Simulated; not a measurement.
# Sb4Ti4, a composed functional: a self-consistent calculation at fixed positions

Program: an electronic-structure code (development build), plane waves with its own PAW datasets. The cell is a crystal's, with a point defect. It was generated, and needn't be a real material.

## Input

Lengths are in Å, energies in eV and positions fractional. Keys for the starting density, mixing and convergence are left out.

```yaml
crystal:
  lattice:
    - [6.072944, 3.589259, -0.15515]
    - [-2.049846, 3.633481, 0.025967]
    - [-0.137851, -0.033946, 6.321755]
  atoms:
    - { symbol: Sb, position: [0.191323, 0.498649, 0.274631] }
    - { symbol: Ti, position: [0.666701, 0.005581, 0.269275] }
    - { symbol: Ti, position: [0.32683, 0.984756, 0.73918] }
    - { symbol: Ti, position: [0.823929, 0.494963, 0.734916] }
    - { symbol: Sb, position: [0.002311, 0.991006, 0.009918] }
    - { symbol: Sb, position: [0.482753, 0.500316, 0.980382] }
    - { symbol: Ti, position: [0.01699, 0.964167, 0.494382] }
    - { symbol: Sb, position: [0.478504, 0.503681, 0.50633] }
kpoints:
  mp_grid: { grid: [3, 4, 3], shift: [0.0, 0.0, 0.5] }
magnetization:
  spin_polarized: false
scf:
  occupations: { method: fermi_dirac }
  lower_state_search: "off"
hamiltonian:
  pseudopotentials: { kind: paw }
  xc: { exchange: slater, correlation: lda }
basis:
  ecutwfc: 420
```

## Result

- Free energy: -35141.5135 eV per cell, -4392.6892 eV per atom (its zero depends on the PAW datasets)
- Energy extrapolated to zero smearing: -35141.3478 eV per cell
- Valence electrons: 108
- k-points at the start of the run: 19
- Spin: not polarised

Electrons near each atom are the smooth valence density's integral over a sphere (radii in Å: Sb 1.40, Ti 1.40). The spheres may overlap, only waves up to 11 Å⁻¹ are summed, and the values aren't ionic charges.

| Atom | Electrons |
|---|---|
| Sb 1 | 13.40 |
| Ti 2 | 10.64 |
| Ti 3 | 10.91 |
| Ti 4 | 10.68 |
| Sb 5 | 13.23 |
| Sb 6 | 13.31 |
| Ti 7 | 10.91 |
| Sb 8 | 13.51 |

Long-wave Fourier components of the smooth valence density, as its integral over the cell times exp(-iG·r), in electrons:

| h k l | d, Å | Re | Im |
|---|---|---|---|
| 1 0 0 | 7.048 | -3.13 | -7.64 |
| 0 0 1 | 6.317 | -2.59 | -1.37 |
| 1 0 -1 | 4.810 | 4.60 | 4.26 |
| 1 0 1 | 4.605 | -0.43 | -1.06 |
| 0 1 0 | 4.171 | -4.40 | 3.12 |
| 1 1 0 | 3.622 | 24.5 | 5.23 |
| 1 -1 0 | 3.557 | 21.6 | 1.59 |
| 2 0 0 | 3.524 | 16.4 | 2.32 |
| 0 1 1 | 3.502 | 2.02 | -2.16 |
| 0 1 -1 | 3.460 | 3.66 | -0.79 |
| 0 0 2 | 3.158 | 4.11 | 3.16 |
| 1 1 -1 | 3.157 | -25.7 | -3.12 |
| 1 -1 -1 | 3.145 | -23.7 | 0.23 |
| 2 0 -1 | 3.136 | 29.2 | -0.72 |

This state isn't known to be the ground state.
